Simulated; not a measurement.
# Ce2Ir6Si4, PBE: a self-consistent calculation at fixed positions

Program: an electronic-structure code (development build), plane waves with its own PAW datasets. The cell is disordered. It was generated, and needn't be a real material.

## Input

Lengths are in Å, energies in eV and positions fractional. Keys for the starting density, mixing and convergence are left out.

```yaml
crystal:
  lattice:
    - [6.305327, 0.104062, 0.172401]
    - [0.4074, 6.148798, 1.650136]
    - [0.305229, 0.034123, 5.212528]
  atoms:
    - { symbol: Ce, position: [0.385689, 0.057093, 0.740755] }
    - { symbol: Ce, position: [0.574791, 0.50871, 0.78166] }
    - { symbol: Ir, position: [0.433607, 0.796617, 0.284074] }
    - { symbol: Ir, position: [0.30213, 0.236588, 0.189239] }
    - { symbol: Ir, position: [0.024516, 0.388225, 0.854003] }
    - { symbol: Ir, position: [0.054287, 0.788441, 0.160362] }
    - { symbol: Ir, position: [0.956159, 0.229396, 0.475492] }
    - { symbol: Ir, position: [0.758038, 0.904685, 0.461685] }
    - { symbol: Si, position: [0.170769, 0.728264, 0.672427] }
    - { symbol: Si, position: [0.819506, 0.080738, 0.941263] }
    - { symbol: Si, position: [0.233582, 0.486287, 0.447093] }
    - { symbol: Si, position: [0.709762, 0.511589, 0.267912] }
kpoints:
  mp_grid: { grid: [3, 3, 4], shift: [0.0, 0.5, 0.5] }
magnetization:
  spin_polarized: false
scf:
  occupations: { method: fermi_dirac }
  lower_state_search: "off"
hamiltonian:
  pseudopotentials: { kind: paw }
  xc: pbe
basis:
  ecutwfc: 420
```

## Result

- Free energy: -87305.7698 eV per cell, -7275.4808 eV per atom (its zero depends on the PAW datasets)
- Energy extrapolated to zero smearing: -87305.5647 eV per cell
- Valence electrons: 142
- k-points at the start of the run: 18
- Spin: not polarised

Electrons near each atom are the smooth valence density's integral over a sphere (radii in Å: Ce 1.40, Ir 1.40, Si 1.40). The spheres may overlap, only waves up to 11 Å⁻¹ are summed, and the values aren't ionic charges.

| Atom | Electrons |
|---|---|
| Ce 1 | 9.65 |
| Ce 2 | 9.68 |
| Ir 3 | 16.38 |
| Ir 4 | 16.23 |
| Ir 5 | 16.37 |
| Ir 6 | 16.22 |
| Ir 7 | 16.32 |
| Ir 8 | 16.14 |
| Si 9 | 3.93 |
| Si 10 | 3.71 |
| Si 11 | 4.56 |
| Si 12 | 3.59 |

Long-wave Fourier components of the smooth valence density, as its integral over the cell times exp(-iG·r), in electrons:

| h k l | d, Å | Re | Im |
|---|---|---|---|
| 1 0 0 | 6.271 | 12.2 | -10.4 |
| 0 1 0 | 6.132 | 7.60 | -3.41 |
| 0 0 1 | 5.019 | -9.48 | -16.4 |
| 1 1 0 | 4.538 | -13.8 | -10.5 |
| 0 1 1 | 4.508 | 3.70 | -17.2 |
| 1 -1 0 | 4.246 | 1.29 | 16.7 |
| 1 0 1 | 4.050 | -9.32 | -14.0 |
| 1 1 1 | 3.862 | 4.84 | 2.11 |
| 1 0 -1 | 3.800 | 12.1 | -20.1 |
| 1 -1 -1 | 3.487 | -0.94 | -16.0 |
| 0 1 -1 | 3.464 | -28.7 | 12.2 |
| 2 0 0 | 3.136 | 14.9 | 10.8 |
| 0 2 0 | 3.066 | -21.9 | 20.6 |
| 1 -1 1 | 3.042 | -4.89 | -28.7 |

This state isn't known to be the ground state.
